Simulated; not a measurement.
# SiBaCl6, r2SCAN: a self-consistent calculation at fixed positions

Program: an electronic-structure code (development build), plane waves with its own PAW datasets. The cell is a known structure type with other elements put in, then strained and with its atoms displaced. It was generated, and needn't be a real material.

## Input

Lengths are in Å, energies in eV and positions fractional. Keys for the starting density, mixing and convergence are left out.

```yaml
crystal:
  lattice:
    - [5.843514, -0.086969, 0.035572]
    - [-0.89636, 5.926036, 0.00974]
    - [-0.761597, -0.925456, 5.794741]
  atoms:
    - { symbol: Si, position: [0.993242, 0.012303, 0.998243] }
    - { symbol: Ba, position: [0.514001, 0.525338, 0.503815] }
    - { symbol: Cl, position: [0.754315, 0.761829, 0.09392] }
    - { symbol: Cl, position: [0.080699, 0.717989, 0.768116] }
    - { symbol: Cl, position: [0.733216, 0.078786, 0.731497] }
    - { symbol: Cl, position: [0.265327, 0.271713, 0.905354] }
    - { symbol: Cl, position: [0.252648, 0.931813, 0.24399] }
    - { symbol: Cl, position: [0.918668, 0.251217, 0.252038] }
kpoints:
  mp_grid: { grid: [3, 3, 3], shift: [0.0, 0.5, 0.0] }
magnetization:
  spin_polarized: false
scf:
  occupations: { method: fermi_dirac, width: 0.1304 }
  lower_state_search: "off"
hamiltonian:
  pseudopotentials: { kind: paw }
  xc: r2scan
basis:
  ecutwfc: 500
```

## Result

- Free energy: -13118.2537 eV per cell, -1639.7817 eV per atom (its zero depends on the PAW datasets)
- Energy extrapolated to zero smearing: -13118.2537 eV per cell
- Valence electrons: 56
- k-points at the start of the run: 14
- Spin: not polarised

Electrons near each atom are the smooth valence density's integral over a sphere (radii in Å: Si 1.40, Ba 1.40, Cl 1.28). The spheres may overlap, only waves up to 11 Å⁻¹ are summed, and the values aren't ionic charges.

| Atom | Electrons |
|---|---|
| Si 1 | 4.47 |
| Ba 2 | 7.23 |
| Cl 3 | 6.41 |
| Cl 4 | 6.30 |
| Cl 5 | 6.31 |
| Cl 6 | 6.31 |
| Cl 7 | 6.36 |
| Cl 8 | 6.38 |

Long-wave Fourier components of the smooth valence density, as its integral over the cell times exp(-iG·r), in electrons:

| h k l | d, Å | Re | Im |
|---|---|---|---|
| 0 1 0 | 5.839 | 4.80 | 0.50 |
| 0 0 1 | 5.802 | 5.63 | 0.15 |
| 1 0 0 | 5.703 | 4.91 | 0.67 |
| 1 -1 0 | 4.515 | 6.87 | 1.22 |
| 0 1 -1 | 4.482 | 6.68 | 1.89 |
| 1 0 -1 | 4.400 | 7.12 | -0.53 |
| 0 1 1 | 3.826 | 5.63 | -1.69 |
| 1 0 1 | 3.800 | 6.81 | -2.13 |
| 1 1 0 | 3.751 | 4.10 | 0.71 |
| 1 -1 1 | 3.573 | 3.45 | -1.87 |
| 1 -1 -1 | 3.553 | 4.26 | 0.28 |
| 1 1 -1 | 3.477 | 5.78 | 2.81 |
| 0 2 0 | 2.920 | -5.18 | -1.27 |
| 0 0 2 | 2.901 | -6.68 | -0.41 |

This state isn't known to be the ground state.
